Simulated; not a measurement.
# In4O6, a composed functional: a self-consistent calculation at fixed positions

Program: an electronic-structure code (development build), plane waves with its own PAW datasets. The cell matches entry 4343793 of the Crystallography Open Database, at 1.038 times its volume per atom.

## Input

Lengths are in Å, energies in eV and positions fractional. Keys for the starting density, mixing and convergence are left out.

```yaml
crystal:
  lattice:
    - [2.777628, 4.810991, 0.0]
    - [-2.777628, 4.810991, 0.0]
    - [0.0, -3.207328, 4.896836]
  atoms:
    - { symbol: In, position: [0.35731, 0.35731, 0.07193] }
    - { symbol: In, position: [0.14269, 0.14269, 0.42807] }
    - { symbol: In, position: [0.64269, 0.64269, 0.92807] }
    - { symbol: In, position: [0.85731, 0.85731, 0.57193] }
    - { symbol: O, position: [0.548, 0.952, 0.75] }
    - { symbol: O, position: [0.25, 0.548, 0.75] }
    - { symbol: O, position: [0.952, 0.25, 0.75] }
    - { symbol: O, position: [0.452, 0.048, 0.25] }
    - { symbol: O, position: [0.75, 0.452, 0.25] }
    - { symbol: O, position: [0.048, 0.75, 0.25] }
kpoints:
  mp_grid: { grid: [4, 4, 4], shift: [0.0, 0.0, 0.5] }
magnetization:
  spin_polarized: false
scf:
  occupations: { method: fermi_dirac }
  lower_state_search: "off"
hamiltonian:
  pseudopotentials: { kind: paw }
  xc: { exchange: slater, correlation: none }
basis:
  ecutwfc: 420
```

## Result

- Free energy: -24558.5754 eV per cell, -2455.8575 eV per atom (its zero depends on the PAW datasets)
- Energy extrapolated to zero smearing: -24558.5752 eV per cell
- Valence electrons: 88
- k-points at the start of the run: 10
- Spin: not polarised

Electrons near each atom are the smooth valence density's integral over a sphere (radii in Å: In 1.40, O 0.95). The spheres may overlap, only waves up to 11 Å⁻¹ are summed, and the values aren't ionic charges.

| Atom | Electrons |
|---|---|
| In 1 | 11.60 |
| In 2 | 11.60 |
| In 3 | 11.60 |
| In 4 | 11.60 |
| O 5 | 5.60 |
| O 6 | 5.60 |
| O 7 | 5.60 |
| O 8 | 5.60 |
| O 9 | 5.60 |
| O 10 | 5.60 |

Long-wave Fourier components of the smooth valence density, as its integral over the cell times exp(-iG·r), in electrons:

| h k l | d, Å | Re | Im |
|---|---|---|---|
| 0 1 -1 | 4.025 | -12.3 | 0.00 |
| 1 0 -1 | 4.025 | -12.3 | 0.00 |
| 1 1 0 | 4.025 | -12.3 | 0.00 |
| 0 1 1 | 2.919 | -22.8 | 0.00 |
| 1 0 1 | 2.919 | -22.8 | 0.00 |
| 1 1 -2 | 2.919 | -22.8 | 0.00 |
| 1 2 -1 | 2.778 | 16.0 | 0.00 |
| 1 -1 0 | 2.778 | 16.0 | 0.00 |
| 2 1 -1 | 2.778 | 16.0 | 0.00 |
| 0 0 2 | 2.448 | -7.30 | 0.00 |
| 1 2 0 | 2.416 | -18.5 | 0.00 |
| 1 2 -2 | 2.416 | 18.5 | 0.00 |
| 1 -1 1 | 2.416 | -18.5 | 0.00 |
| 1 -1 -1 | 2.416 | 18.5 | 0.00 |

This state isn't known to be the ground state.
